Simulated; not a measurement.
# Ti5Se8Tl, a composed functional: a self-consistent calculation at fixed positions

Program: an electronic-structure code (development build), plane waves with its own PAW datasets. The cell is a slab in vacuum. It was generated, and needn't be a real material.

## Input

Lengths are in Å, energies in eV and positions fractional. Keys for the starting density, mixing and convergence are left out.

```yaml
crystal:
  lattice:
    - [9.480373, 0.0, 0.0]
    - [-2.773014, 9.133041, 0.0]
    - [0.0, 0.0, 19.87945807]
  atoms:
    - { symbol: Ti, position: [0.307496, 0.535529, 0.44449526] }
    - { symbol: Ti, position: [0.665396, 0.598618, 0.55697463] }
    - { symbol: Ti, position: [0.58173, 0.150435, 0.44310592] }
    - { symbol: Ti, position: [0.371747, 0.953817, 0.54778089] }
    - { symbol: Se, position: [0.315295, 0.017991, 0.44366342] }
    - { symbol: Se, position: [0.652988, 0.109871, 0.55904795] }
    - { symbol: Se, position: [0.839874, 0.349304, 0.42757705] }
    - { symbol: Se, position: [0.100706, 0.79177, 0.57242295] }
    - { symbol: Ti, position: [0.967154, 0.565139, 0.49998175] }
    - { symbol: Se, position: [0.506504, 0.389506, 0.48952955] }
    - { symbol: Se, position: [0.470608, 0.743445, 0.51591711] }
    - { symbol: Se, position: [0.143103, 0.428014, 0.55242212] }
    - { symbol: Se, position: [0.809469, 0.712056, 0.45535522] }
    - { symbol: Tl, position: [0.960986, 0.054567, 0.49702939] }
kpoints:
  mp_grid: { grid: [2, 2, 1], shift: [0.0, 0.5, 0.0] }
magnetization:
  spin_polarized: false
scf:
  occupations: { method: methfessel_paxton, width: 0.0249 }
  lower_state_search: "off"
hamiltonian:
  pseudopotentials: { kind: paw }
  xc: { exchange: rpbe, correlation: none }
efield:
  axis: 3
  dipole_correction: true
  amplitude: -0.136
basis:
  ecutwfc: 420
```

## Result

- Free energy: -67160.9980 eV per cell, -4797.2141 eV per atom (its zero depends on the PAW datasets)
- Energy extrapolated to zero smearing: -67160.9980 eV per cell
- Valence electrons: 201
- k-points at the start of the run: 2
- Spin: not polarised

Electrons near each atom are the smooth valence density's integral over a sphere (radii in Å: Ti 1.40, Se 1.40, Tl 1.40). The spheres may overlap, only waves up to 11 Å⁻¹ are summed, and the values aren't ionic charges.

| Atom | Electrons |
|---|---|
| Ti 1 | 10.51 |
| Ti 2 | 10.63 |
| Ti 3 | 10.72 |
| Ti 4 | 10.87 |
| Se 5 | 15.15 |
| Se 6 | 14.98 |
| Se 7 | 14.96 |
| Se 8 | 14.95 |
| Ti 9 | 10.74 |
| Se 10 | 14.98 |
| Se 11 | 15.05 |
| Se 12 | 14.89 |
| Se 13 | 15.01 |
| Tl 14 | 11.10 |

Long-wave Fourier components of the smooth valence density, as the integral over the cell of the density times exp(-iG·r), in electrons:

| h k l | d, Å | Re | Im |
|---|---|---|---|
| 0 0 1 | 19.880 | -189 | 0.88 |
| 0 0 2 | 9.940 | 156 | -1.51 |
| 0 1 0 | 9.133 | -9.44 | 8.01 |
| 1 0 0 | 9.072 | -13.7 | 4.28 |
| 0 1 1 | 8.299 | -0.95 | -4.94 |
| 0 1 -1 | 8.299 | 19.7 | -11.2 |
| 1 0 1 | 8.253 | 19.9 | -1.92 |
| 1 0 -1 | 8.253 | 7.88 | -6.03 |
| 1 -1 0 | 7.641 | -28.5 | -17.9 |
| 1 -1 1 | 7.132 | 20.0 | 14.2 |
| 1 -1 -1 | 7.132 | 29.8 | 17.6 |
| 0 1 2 | 6.725 | 8.61 | 2.89 |
| 0 1 -2 | 6.725 | -27.2 | 13.5 |
| 1 0 2 | 6.700 | -24.9 | -0.29 |

This state isn't known to be the ground state.
